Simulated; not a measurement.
# ReCaBa2O6, PBE +U: a self-consistent calculation at fixed positions

Program: an electronic-structure code (development build), plane waves with its own PAW datasets. The cell is a known structure type with other elements put in, at an estimated volume. It was generated, and needn't be a real material.

## Input

Lengths are in Å, energies in eV and positions fractional. Keys for the starting density, mixing and convergence are left out.

```yaml
crystal:
  lattice:
    - [0.0, 4.16647695, 4.16647695]
    - [4.16647695, 0.0, 4.16647695]
    - [4.16647695, 4.16647695, 0.0]
  atoms:
    - { symbol: Re, position: [0.0, 0.0, 0.0], spin: 1.0 }
    - { symbol: Ca, position: [0.5, 0.5, 0.5] }
    - { symbol: Ba, position: [0.25, 0.25, 0.25] }
    - { symbol: Ba, position: [0.75, 0.75, 0.75] }
    - { symbol: O, position: [0.773612458, 0.226387542, 0.226387542] }
    - { symbol: O, position: [0.226387542, 0.773612458, 0.773612458] }
    - { symbol: O, position: [0.226387542, 0.773612458, 0.226387542] }
    - { symbol: O, position: [0.773612458, 0.226387542, 0.773612458] }
    - { symbol: O, position: [0.226387542, 0.226387542, 0.773612458] }
    - { symbol: O, position: [0.773612458, 0.773612458, 0.226387542] }
kpoints:
  mp_grid: { grid: [4, 4, 4], shift: [0.0, 0.0, 0.0] }
magnetization:
  spin_polarized: true
scf:
  occupations: { method: fermi_dirac }
hamiltonian:
  pseudopotentials: { kind: paw }
  xc: pbe
  hubbard:
    projectors: all-electron-ortho-atomic
    sites: [{ species: Re, l: d, u_eff: 1.09 }]
basis:
  ecutwfc: 420
```

## Result

- Free energy: -27997.6953 eV per cell, -2799.7695 eV per atom (its zero depends on the PAW datasets)
- Energy extrapolated to zero smearing: -27997.6384 eV per cell
- Valence electrons: 81
- k-points at the start of the run: 8
- Spin: collinear
- Total spin moment of the cell: about 0.8 μB

Electrons near each atom are the smooth valence density's integral over a sphere (radii in Å: Re 1.40, Ca 1.40, Ba 1.40, O 0.95). The spheres may overlap, only waves up to 11 Å⁻¹ are summed, and the values aren't ionic charges. The spin moments are the program's own, from other spheres that don't overlap.

| Atom | Electrons | Spin moment, μB |
|---|---|---|
| Re 1 | 15.05 | 0.33 |
| Ca 2 | 8.81 | 0.01 |
| Ba 3 | 7.37 | 0.01 |
| Ba 4 | 7.37 | 0.01 |
| O 5 | 5.75 | 0.01 |
| O 6 | 5.75 | 0.01 |
| O 7 | 5.75 | 0.01 |
| O 8 | 5.75 | 0.01 |
| O 9 | 5.75 | 0.01 |
| O 10 | 5.75 | 0.01 |

Eigenvalues of the Hubbard occupation matrices (spin up; spin down):

- Re 1 5d: 0.44 0.44 0.59 0.59 0.59; 0.41 0.41 0.41 0.43 0.43

Long-wave Fourier components of the smooth valence density, as the integral over the cell of the density times exp(-iG·r), in electrons:

| h k l | d, Å | Re | Im |
|---|---|---|---|
| 0 0 1 | 4.811 | 8.49 | 0.00 |
| 0 1 0 | 4.811 | 8.49 | 0.00 |
| 1 0 0 | 4.811 | 8.49 | 0.00 |
| 1 1 1 | 4.811 | 8.49 | 0.00 |
| 0 1 1 | 4.167 | 17.6 | 0.00 |
| 1 0 1 | 4.167 | 17.6 | 0.00 |
| 1 1 0 | 4.167 | 17.6 | 0.00 |
| 1 2 1 | 2.946 | 11.9 | 0.00 |
| 2 1 1 | 2.946 | 11.9 | 0.00 |
| 0 1 -1 | 2.946 | 11.9 | 0.00 |
| 1 0 -1 | 2.946 | 11.9 | 0.00 |
| 1 1 2 | 2.946 | 11.9 | 0.00 |
| 1 -1 0 | 2.946 | 11.9 | 0.00 |
| 0 1 2 | 2.513 | 0.61 | 0.00 |

This state isn't known to be the ground state.
